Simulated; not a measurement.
# Sb4S4Br4, a composed functional: a self-consistent calculation at fixed positions

Program: an electronic-structure code (development build), plane waves with its own PAW datasets. The cell is a known structure type with other elements put in, then strained and with its atoms displaced. It was generated, and needn't be a real material.

## Input

Lengths are in Å, energies in eV and positions fractional. Keys for the starting density, mixing and convergence are left out.

```yaml
crystal:
  lattice:
    - [8.117219, -0.036955, 0.018266]
    - [-0.017534, 3.965131, -0.000635]
    - [0.021865, -0.001601, 9.866082]
  atoms:
    - { symbol: Sb, position: [0.0944, 0.302547, 0.142785] }
    - { symbol: Sb, position: [0.354906, 0.727062, 0.621102] }
    - { symbol: Sb, position: [0.595416, 0.181179, 0.39167] }
    - { symbol: Sb, position: [0.900107, 0.707145, 0.866894] }
    - { symbol: S, position: [0.829675, 0.224735, 0.067084] }
    - { symbol: S, position: [0.66105, 0.762645, 0.548791] }
    - { symbol: S, position: [0.318769, 0.213043, 0.442423] }
    - { symbol: S, position: [0.130938, 0.71243, 0.953058] }
    - { symbol: Br, position: [0.492037, 0.274131, 0.830802] }
    - { symbol: Br, position: [0.993677, 0.672773, 0.31359] }
    - { symbol: Br, position: [0.040948, 0.190861, 0.684047] }
    - { symbol: Br, position: [0.480294, 0.759891, 0.154362] }
kpoints:
  mp_grid: { grid: [3, 5, 2], shift: [0.5, 0.5, 0.5] }
magnetization:
  spin_polarized: false
scf:
  occupations: { method: fermi_dirac }
  lower_state_search: "off"
hamiltonian:
  pseudopotentials: { kind: paw }
  xc: { exchange: r2scan, correlation: pbe }
basis:
  ecutwfc: 500
```

## Result

- Free energy: -40791.2049 eV per cell, -3399.2671 eV per atom (its zero depends on the PAW datasets)
- Energy extrapolated to zero smearing: -40791.2049 eV per cell
- Valence electrons: 112
- k-points at the start of the run: 15
- Spin: not polarised

Electrons near each atom are the smooth valence density's integral over a sphere (radii in Å: Sb 1.40, S 1.32, Br 1.40). The spheres may overlap, only waves up to 11 Å⁻¹ are summed, and the values aren't ionic charges.

| Atom | Electrons |
|---|---|
| Sb 1 | 13.18 |
| Sb 2 | 12.78 |
| Sb 3 | 13.09 |
| Sb 4 | 13.19 |
| S 5 | 5.40 |
| S 6 | 5.41 |
| S 7 | 5.45 |
| S 8 | 5.76 |
| Br 9 | 6.03 |
| Br 10 | 6.24 |
| Br 11 | 6.12 |
| Br 12 | 6.04 |

Long-wave Fourier components of the smooth valence density, as its integral over the cell times exp(-iG·r), in electrons:

| h k l | d, Å | Re | Im |
|---|---|---|---|
| 0 0 1 | 9.866 | -1.13 | -0.42 |
| 1 0 0 | 8.117 | 3.54 | -4.60 |
| 1 0 1 | 6.282 | 28.3 | 3.05 |
| 1 0 -1 | 6.255 | 25.2 | 2.75 |
| 0 0 2 | 4.933 | 1.17 | -1.07 |
| 1 0 2 | 4.224 | -26.2 | 0.82 |
| 1 0 -2 | 4.207 | 13.3 | 4.12 |
| 2 0 0 | 4.059 | 18.5 | -0.83 |
| 0 1 0 | 3.965 | -3.27 | 0.82 |
| 2 0 1 | 3.759 | -14.5 | -1.71 |
| 2 0 -1 | 3.747 | 27.1 | 6.03 |
| 0 1 -1 | 3.679 | 11.6 | 2.42 |
| 0 1 1 | 3.679 | -26.4 | -0.58 |
| 1 -1 0 | 3.575 | -8.91 | 2.23 |

This state isn't known to be the ground state.
